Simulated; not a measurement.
# Ge4Hf4Pt4, r2SCAN: a self-consistent calculation at fixed positions

Program: an electronic-structure code (development build), plane waves with its own PAW datasets. The cell is a known structure type with other elements put in, then strained and with its atoms displaced. It was generated, and needn't be a real material.

## Input

Lengths are in Å, energies in eV and positions fractional. Keys for the starting density, mixing and convergence are left out.

```yaml
crystal:
  lattice:
    - [6.708725, -0.084812, 0.098376]
    - [-0.050286, 3.961963, -0.085198]
    - [0.112752, -0.16469, 7.442891]
  atoms:
    - { symbol: Ge, position: [0.758424, 0.228603, 0.643446] }
    - { symbol: Ge, position: [0.737664, 0.757921, 0.142081] }
    - { symbol: Ge, position: [0.250227, 0.232035, 0.880536] }
    - { symbol: Ge, position: [0.245184, 0.72642, 0.364992] }
    - { symbol: Hf, position: [0.032482, 0.243453, 0.168612] }
    - { symbol: Hf, position: [0.467416, 0.728429, 0.669191] }
    - { symbol: Hf, position: [0.534845, 0.270606, 0.313086] }
    - { symbol: Hf, position: [0.978456, 0.732276, 0.807826] }
    - { symbol: Pt, position: [0.156469, 0.25023, 0.590268] }
    - { symbol: Pt, position: [0.358293, 0.744031, 0.051657] }
    - { symbol: Pt, position: [0.644423, 0.259128, 0.931804] }
    - { symbol: Pt, position: [0.847311, 0.737038, 0.416694] }
kpoints:
  mp_grid: { grid: [3, 5, 3], shift: [0.0, 0.5, 0.0] }
magnetization:
  spin_polarized: false
scf:
  occupations: { method: fermi_dirac }
  lower_state_search: "off"
hamiltonian:
  pseudopotentials: { kind: paw }
  xc: r2scan
basis:
  ecutwfc: 500
```

## Result

- Free energy: -130300.3891 eV per cell, -10858.3658 eV per atom (its zero depends on the PAW datasets)
- Energy extrapolated to zero smearing: -130300.3480 eV per cell
- Valence electrons: 232
- k-points at the start of the run: 23
- Spin: not polarised

Electrons near each atom are the smooth valence density's integral over a sphere (radii in Å: Ge 1.40, Hf 1.40, Pt 1.40). The spheres may overlap, only waves up to 11 Å⁻¹ are summed, and the values aren't ionic charges.

| Atom | Electrons |
|---|---|
| Ge 1 | 13.65 |
| Ge 2 | 13.80 |
| Ge 3 | 13.87 |
| Ge 4 | 13.48 |
| Hf 5 | 23.99 |
| Hf 6 | 23.95 |
| Hf 7 | 24.02 |
| Hf 8 | 24.01 |
| Pt 9 | 17.36 |
| Pt 10 | 17.34 |
| Pt 11 | 17.34 |
| Pt 12 | 17.36 |

Long-wave Fourier components of the smooth valence density, as the integral over the cell of the density times exp(-iG·r), in electrons:

| h k l | d, Å | Re | Im |
|---|---|---|---|
| 0 0 1 | 7.435 | 2.79 | 1.72 |
| 1 0 0 | 6.705 | -1.47 | -1.36 |
| 1 0 1 | 5.053 | 9.44 | 0.88 |
| 1 0 -1 | 4.909 | -0.43 | -4.82 |
| 0 1 0 | 3.958 | -7.52 | -0.14 |
| 0 0 2 | 3.718 | -23.8 | -4.54 |
| 0 1 -1 | 3.558 | 18.1 | -6.13 |
| 1 -1 0 | 3.446 | 3.32 | 1.75 |
| 0 1 1 | 3.433 | -11.8 | -5.27 |
| 1 1 0 | 3.373 | 4.04 | -0.06 |
| 2 0 0 | 3.353 | 13.8 | -3.72 |
| 1 0 2 | 3.292 | -5.98 | -6.54 |
| 1 0 -2 | 3.212 | -5.01 | -3.88 |
| 1 -1 1 | 3.191 | -2.55 | -4.75 |

This state isn't known to be the ground state.
